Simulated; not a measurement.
# O4K2F2S2, r2SCAN: a self-consistent calculation at fixed positions

Program: an electronic-structure code (development build), plane waves with its own PAW datasets. The cell is strained, with displaced atoms. It was generated, and needn't be a real material.

## Input

Lengths are in Å, energies in eV and positions fractional. Keys for the starting density, mixing and convergence are left out.

```yaml
crystal:
  lattice:
    - [7.442925, -0.031088, 0.227724]
    - [-0.025288, 5.790796, 0.16194]
    - [-1.371374, 0.133208, 4.417503]
  atoms:
    - { symbol: O, position: [0.681303, 0.044491, 0.332594] }
    - { symbol: O, position: [0.309411, 0.532709, 0.657055] }
    - { symbol: O, position: [0.304622, 0.964585, 0.661336] }
    - { symbol: O, position: [0.682383, 0.455064, 0.329101] }
    - { symbol: K, position: [0.281199, 0.250349, 0.147582] }
    - { symbol: K, position: [0.714845, 0.744912, 0.850833] }
    - { symbol: F, position: [0.881372, 0.249222, 0.788941] }
    - { symbol: F, position: [0.123882, 0.741318, 0.212553] }
    - { symbol: S, position: [0.833653, 0.260618, 0.421486] }
    - { symbol: S, position: [0.169789, 0.748502, 0.590003] }
kpoints:
  mp_grid: { grid: [3, 3, 4], shift: [0.0, 0.0, 0.5] }
magnetization:
  spin_polarized: false
scf:
  occupations: { method: fermi_dirac }
  lower_state_search: "off"
hamiltonian:
  pseudopotentials: { kind: paw }
  xc: r2scan
basis:
  ecutwfc: 500
```

## Result

- Free energy: -8791.1978 eV per cell, -879.1198 eV per atom (its zero depends on the PAW datasets)
- Energy extrapolated to zero smearing: -8791.1978 eV per cell
- Valence electrons: 68
- k-points at the start of the run: 18
- Spin: not polarised

Electrons near each atom are the smooth valence density's integral over a sphere (radii in Å: O 0.95, K 1.40, F 0.96, S 1.32). The spheres may overlap, only waves up to 11 Å⁻¹ are summed, and the values aren't ionic charges.

| Atom | Electrons |
|---|---|
| O 1 | 5.66 |
| O 2 | 5.75 |
| O 3 | 5.74 |
| O 4 | 5.79 |
| K 5 | 7.81 |
| K 6 | 7.80 |
| F 7 | 6.79 |
| F 8 | 6.76 |
| S 9 | 7.03 |
| S 10 | 6.99 |

Long-wave Fourier components of the smooth valence density, as its integral over the cell times exp(-iG·r), in electrons:

| h k l | d, Å | Re | Im |
|---|---|---|---|
| 1 0 0 | 7.176 | 2.37 | -0.56 |
| 0 1 0 | 5.784 | -0.91 | -0.72 |
| 1 1 0 | 4.520 | 6.76 | -0.02 |
| 1 -1 0 | 4.486 | -7.14 | -0.20 |
| 0 0 1 | 4.452 | -6.68 | -0.14 |
| 1 0 -1 | 4.338 | -0.07 | -0.27 |
| 0 1 1 | 3.629 | -5.27 | 0.57 |
| 2 0 0 | 3.588 | -27.0 | -1.26 |
| 1 -1 -1 | 3.558 | 21.3 | -0.82 |
| 0 1 -1 | 3.435 | 4.93 | -0.18 |
| 1 0 1 | 3.398 | 3.28 | 1.17 |
| 1 1 -1 | 3.389 | -21.2 | -0.19 |
| 2 0 -1 | 3.250 | 19.6 | 0.18 |
| 2 1 0 | 3.059 | 16.0 | -0.15 |

This state isn't known to be the ground state.
